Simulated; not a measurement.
# Br8Ta2, r2SCAN: a self-consistent calculation at fixed positions

Program: an electronic-structure code (development build), plane waves with its own PAW datasets. The cell is a known structure type with other elements put in, at an estimated volume, with no exact symmetry. It was generated, and needn't be a real material.

## Input

Lengths are in Å, energies in eV and positions fractional. Keys for the starting density, mixing and convergence are left out.

```yaml
crystal:
  lattice:
    - [-0.17026124, 7.20600817, 0.04935563]
    - [6.32223954, -3.75250725, -0.06661503]
    - [-0.61776848, 3.57238406, -6.64996964]
  atoms:
    - { symbol: Br, position: [0.176769, 0.192809, 0.839451] }
    - { symbol: Br, position: [0.844501, 0.796167, 0.156215] }
    - { symbol: Br, position: [0.299301, 0.784271, 0.189123] }
    - { symbol: Br, position: [0.704249, 0.219078, 0.814543] }
    - { symbol: Br, position: [0.272151, 0.713256, 0.685132] }
    - { symbol: Br, position: [0.250466, 0.266466, 0.29932] }
    - { symbol: Br, position: [0.742184, 0.274023, 0.299454] }
    - { symbol: Br, position: [0.767388, 0.762615, 0.690611] }
    - { symbol: Ta, position: [0.238344, 0.973895, 0.020222] }
    - { symbol: Ta, position: [0.702672, 0.974706, 0.015035] }
kpoints:
  mp_grid: { grid: [3, 3, 3], shift: [0.0, 0.5, 0.5] }
magnetization:
  spin_polarized: false
scf:
  occupations: { method: methfessel_paxton, width: 0.015 }
  lower_state_search: "off"
hamiltonian:
  pseudopotentials: { kind: paw }
  xc: r2scan
basis:
  ecutwfc: 500
```

## Result

- Free energy: -42239.7858 eV per cell, -4223.9786 eV per atom (its zero depends on the PAW datasets)
- Energy extrapolated to zero smearing: -42239.7858 eV per cell
- Valence electrons: 82
- k-points at the start of the run: 14
- Spin: not polarised

Electrons near each atom are the smooth valence density's integral over a sphere (radii in Å: Br 1.40, Ta 1.40). The spheres may overlap, only waves up to 11 Å⁻¹ are summed, and the values aren't ionic charges.

| Atom | Electrons |
|---|---|
| Br 1 | 6.15 |
| Br 2 | 6.40 |
| Br 3 | 6.39 |
| Br 4 | 6.11 |
| Br 5 | 6.07 |
| Br 6 | 6.11 |
| Br 7 | 6.09 |
| Br 8 | 6.13 |
| Ta 9 | 11.26 |
| Ta 10 | 11.16 |

Long-wave Fourier components of the smooth valence density, as its integral over the cell times exp(-iG·r), in electrons:

| h k l | d, Å | Re | Im |
|---|---|---|---|
| 0 0 1 | 6.678 | 24.4 | -2.51 |
| 0 1 0 | 6.215 | 24.7 | 3.25 |
| 1 -1 1 | 5.805 | -4.16 | -0.35 |
| 1 -1 0 | 5.689 | -2.19 | 0.15 |
| 1 0 0 | 5.652 | -0.46 | -0.82 |
| 1 0 1 | 5.455 | -2.41 | -0.24 |
| 0 1 -1 | 4.725 | 23.0 | 3.59 |
| 0 1 1 | 4.392 | 18.9 | 0.90 |
| 1 -1 2 | 3.693 | -0.18 | 0.17 |
| 1 0 -1 | 3.680 | 1.21 | -0.13 |
| 1 -1 -1 | 3.604 | 1.78 | -1.47 |
| 2 -1 1 | 3.600 | -14.9 | -2.33 |
| 1 -2 1 | 3.592 | -1.52 | 2.94 |
| 1 0 2 | 3.519 | -1.47 | -0.17 |

This state isn't known to be the ground state.
